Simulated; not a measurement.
# Ga2Li2Ru2AlNb, r2SCAN: a self-consistent calculation at fixed positions

Program: an electronic-structure code (development build), plane waves with its own PAW datasets. The cell is a stack of two films. It was generated, and needn't be a real material.

## Input

Lengths are in Å, energies in eV and positions fractional. Keys for the starting density, mixing and convergence are left out.

```yaml
crystal:
  lattice:
    - [4.340135, 0.012988, 0.035784]
    - [2.15882, -3.839335, 0.034834]
    - [0.064542, -0.035285, 8.089792]
  atoms:
    - { symbol: Ga, position: [0.860327, 0.437122, 0.408253] }
    - { symbol: Ga, position: [0.826142, 0.423805, 0.057595] }
    - { symbol: Li, position: [0.192541, 0.729937, 0.167626] }
    - { symbol: Li, position: [0.543683, 0.068111, 0.287549] }
    - { symbol: Ru, position: [0.194107, 0.722017, 0.864736] }
    - { symbol: Ru, position: [0.518478, 0.048168, 0.639583] }
    - { symbol: Al, position: [0.846713, 0.387366, 0.750596] }
    - { symbol: Nb, position: [0.17294, 0.716939, 0.529586] }
kpoints:
  mp_grid: { grid: [5, 5, 3], shift: [0.0, 0.0, 0.5] }
magnetization:
  spin_polarized: false
scf:
  occupations: { method: fermi_dirac, width: 0.0871 }
  lower_state_search: "off"
hamiltonian:
  pseudopotentials: { kind: paw }
  xc: r2scan
basis:
  ecutwfc: 500
```

## Result

- Free energy: -24876.2619 eV per cell, -3109.5327 eV per atom (its zero depends on the PAW datasets)
- Energy extrapolated to zero smearing: -24876.1967 eV per cell
- Valence electrons: 80
- k-points at the start of the run: 38
- Spin: not polarised

Electrons near each atom are the smooth valence density's integral over a sphere (radii in Å: Ga 1.40, Li 1.40, Ru 1.40, Al 1.40, Nb 1.40). The spheres may overlap, only waves up to 11 Å⁻¹ are summed, and the values aren't ionic charges.

| Atom | Electrons |
|---|---|
| Ga 1 | 12.24 |
| Ga 2 | 11.93 |
| Li 3 | 2.97 |
| Li 4 | 2.75 |
| Ru 5 | 14.96 |
| Ru 6 | 15.17 |
| Al 7 | 2.32 |
| Nb 8 | 11.40 |

Long-wave Fourier components of the smooth valence density, as its integral over the cell times exp(-iG·r), in electrons:

| h k l | d, Å | Re | Im |
|---|---|---|---|
| 0 0 1 | 8.089 | -9.29 | 11.2 |
| 0 0 2 | 4.044 | 12.4 | -1.26 |
| 0 1 0 | 3.846 | -10.4 | 8.21 |
| 1 0 0 | 3.789 | 6.88 | -0.63 |
| 1 1 0 | 3.770 | 3.19 | -2.64 |
| 0 1 1 | 3.485 | -16.6 | 13.9 |
| 0 1 -1 | 3.461 | 1.77 | -10.3 |
| 1 0 1 | 3.445 | 18.9 | -8.15 |
| 1 1 1 | 3.441 | -3.70 | -3.10 |
| 1 0 -1 | 3.418 | -7.80 | 8.00 |
| 1 1 -1 | 3.393 | 24.2 | -7.28 |
| 0 1 2 | 2.799 | -19.5 | -10.3 |
| 1 1 2 | 2.783 | 6.66 | 1.03 |
| 1 0 2 | 2.779 | 14.7 | 16.3 |

This state isn't known to be the ground state.
